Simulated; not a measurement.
# Sr4Nb4Nd4, a composed functional: a self-consistent calculation at fixed positions

Program: an electronic-structure code (development build), plane waves with its own PAW datasets. The cell is a known structure type with other elements put in, at an estimated volume. It was generated, and needn't be a real material.

## Input

Lengths are in Å, energies in eV and positions fractional. Keys for the starting density, mixing and convergence are left out.

```yaml
crystal:
  lattice:
    - [7.94388, 0.0, 0.0]
    - [0.0, 4.119083, 0.0]
    - [0.0, 0.0, 9.617654]
  atoms:
    - { symbol: Sr, position: [0.2622, 0.25, 0.6426] }
    - { symbol: Sr, position: [0.2378, 0.75, 0.1426] }
    - { symbol: Sr, position: [0.7622, 0.25, 0.8574] }
    - { symbol: Sr, position: [0.7378, 0.75, 0.3574] }
    - { symbol: Nb, position: [0.13994, 0.25, 0.93965] }
    - { symbol: Nb, position: [0.36006, 0.75, 0.43965] }
    - { symbol: Nb, position: [0.63994, 0.25, 0.56035] }
    - { symbol: Nb, position: [0.86006, 0.75, 0.06035] }
    - { symbol: Nd, position: [0.0332, 0.25, 0.33141] }
    - { symbol: Nd, position: [0.4668, 0.75, 0.83141] }
    - { symbol: Nd, position: [0.5332, 0.25, 0.16859] }
    - { symbol: Nd, position: [0.9668, 0.75, 0.66859] }
kpoints:
  mp_grid: { grid: [3, 5, 2], shift: [0.5, 0.5, 0.5] }
magnetization:
  spin_polarized: false
scf:
  occupations: { method: fermi_dirac }
  lower_state_search: "off"
hamiltonian:
  pseudopotentials: { kind: paw }
  xc: { exchange: { rpw86: 0.89, rpbe: 0.11 }, correlation: pbe }
basis:
  ecutwfc: 420
```

## Result

- Free energy: -62190.1474 eV per cell, -5182.5123 eV per atom (its zero depends on the PAW datasets)
- Energy extrapolated to zero smearing: -62188.9283 eV per cell
- Valence electrons: 148
- k-points at the start of the run: 6
- Spin: not polarised

Electrons near each atom are the smooth valence density's integral over a sphere (radii in Å: Sr 1.40, Nb 1.40, Nd 1.40). The spheres may overlap, only waves up to 11 Å⁻¹ are summed, and the values aren't ionic charges.

| Atom | Electrons |
|---|---|
| Sr 1 | 8.44 |
| Sr 2 | 8.44 |
| Sr 3 | 8.44 |
| Sr 4 | 8.44 |
| Nb 5 | 11.21 |
| Nb 6 | 11.21 |
| Nb 7 | 11.21 |
| Nb 8 | 11.21 |
| Nd 9 | 11.61 |
| Nd 10 | 11.61 |
| Nd 11 | 11.61 |
| Nd 12 | 11.61 |

Long-wave Fourier components of the smooth valence density, as its integral over the cell times exp(-iG·r), in electrons:

| h k l | d, Å | Re | Im |
|---|---|---|---|
| 1 0 1 | 6.125 | 5.82 | 0.00 |
| 1 0 -1 | 6.125 | 5.82 | 0.00 |
| 0 0 2 | 4.809 | 1.58 | 0.00 |
| 1 0 2 | 4.114 | 0.87 | 0.00 |
| 1 0 -2 | 4.114 | -0.87 | 0.00 |
| 2 0 0 | 3.972 | 1.20 | 0.00 |
| 0 1 1 | 3.786 | 1.66 | 0.00 |
| 0 1 -1 | 3.786 | -1.66 | 0.00 |
| 2 0 1 | 3.671 | -2.25 | 0.00 |
| 2 0 -1 | 3.671 | 2.25 | 0.00 |
| 1 1 1 | 3.418 | -5.83 | 0.00 |
| 1 1 -1 | 3.418 | -5.83 | 0.00 |
| 1 -1 1 | 3.418 | 5.83 | 0.00 |
| 1 -1 -1 | 3.418 | 5.83 | 0.00 |

This state isn't known to be the ground state.
